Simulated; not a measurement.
# Ca2Ni4P4, PBE +U: a self-consistent calculation at fixed positions

Program: an electronic-structure code (development build), plane waves with its own PAW datasets. The cell is a known structure type with other elements put in, at an estimated volume. It was generated, and needn't be a real material.

## Input

Lengths are in Å, energies in eV and positions fractional. Keys for the starting density, mixing and convergence are left out.

```yaml
crystal:
  lattice:
    - [4.126077, 0.0, 0.0]
    - [-2.063038, 3.573289, 0.0]
    - [0.0, 0.0, 13.366686]
  atoms:
    - { symbol: Ca, position: [0.0, 0.0, 0.0], spin: 0.0 }
    - { symbol: Ca, position: [0.0, 0.0, 0.5], spin: 0.0 }
    - { symbol: Ni, position: [0.3333, 0.6667, 0.31505], spin: 2.0 }
    - { symbol: Ni, position: [0.3333, 0.6667, 0.81505], spin: 2.0 }
    - { symbol: Ni, position: [0.6667, 0.3333, 0.18495], spin: 2.0 }
    - { symbol: Ni, position: [0.6667, 0.3333, 0.68495], spin: 2.0 }
    - { symbol: P, position: [0.3333, 0.6667, 0.12065], spin: 0.0 }
    - { symbol: P, position: [0.3333, 0.6667, 0.62065], spin: 0.0 }
    - { symbol: P, position: [0.6667, 0.3333, 0.37935], spin: 0.0 }
    - { symbol: P, position: [0.6667, 0.3333, 0.87935], spin: 0.0 }
kpoints:
  mp_grid: { grid: [5, 5, 2], shift: [0.0, 0.0, 0.0] }
magnetization:
  spin_polarized: true
  magnetic_field: -40.52
scf:
  occupations: { method: fermi_dirac }
hamiltonian:
  pseudopotentials: { kind: paw }
  xc: pbe
  hubbard: { projectors: atomic, sites: [{ species: Ni, l: d, u_eff: 6.81 }] }
basis:
  ecutwfc: 420
```

## Result

- Free energy: -30010.7915 eV per cell, -3001.0792 eV per atom (its zero depends on the PAW datasets)
- Energy extrapolated to zero smearing: -30010.6910 eV per cell
- Valence electrons: 112
- k-points at the start of the run: 26 (the crystal's symmetry wasn't imposed)
- Spin: collinear
- Total spin moment of the cell: about -4.0 μB

Electrons near each atom are the smooth valence density's integral over a sphere (radii in Å: Ca 1.40, Ni 1.38, P 1.39). The spheres may overlap, only waves up to 11 Å⁻¹ are summed, and the values aren't ionic charges. The spin moments are the program's own, from other spheres that don't overlap.

| Atom | Electrons | Spin moment, μB |
|---|---|---|
| Ca 1 | 8.52 | -0.01 |
| Ca 2 | 8.52 | -0.01 |
| Ni 3 | 17.26 | -1.00 |
| Ni 4 | 17.26 | -1.00 |
| Ni 5 | 17.26 | -1.00 |
| Ni 6 | 17.26 | -1.00 |
| P 7 | 4.44 | 0.02 |
| P 8 | 4.44 | 0.02 |
| P 9 | 4.44 | 0.02 |
| P 10 | 4.44 | 0.02 |

Long-wave Fourier components of the smooth valence density, as the integral over the cell of the density times exp(-iG·r), in electrons:

| h k l | d, Å | Re | Im |
|---|---|---|---|
| 0 0 2 | 6.683 | -28.0 | 0.00 |
| 0 1 0 | 3.573 | -21.3 | 0.00 |
| 1 0 0 | 3.573 | -21.3 | 0.00 |
| 1 -1 0 | 3.573 | -21.3 | 0.00 |
| 0 1 1 | 3.452 | 0.00 | 0.09 |
| 1 0 -1 | 3.452 | 0.00 | 0.09 |
| 0 0 4 | 3.342 | -0.23 | 0.00 |
| 0 1 2 | 3.151 | 1.94 | 0.00 |
| 0 1 -2 | 3.151 | 58.7 | 0.00 |
| 1 0 2 | 3.151 | 58.7 | 0.00 |
| 1 0 -2 | 3.151 | 1.94 | 0.00 |
| 1 -1 2 | 3.151 | 2.11 | 0.00 |
| 1 -1 -2 | 3.151 | 58.7 | 0.00 |
| 0 1 3 | 2.788 | 0.00 | -0.18 |

This state isn't known to be the ground state.
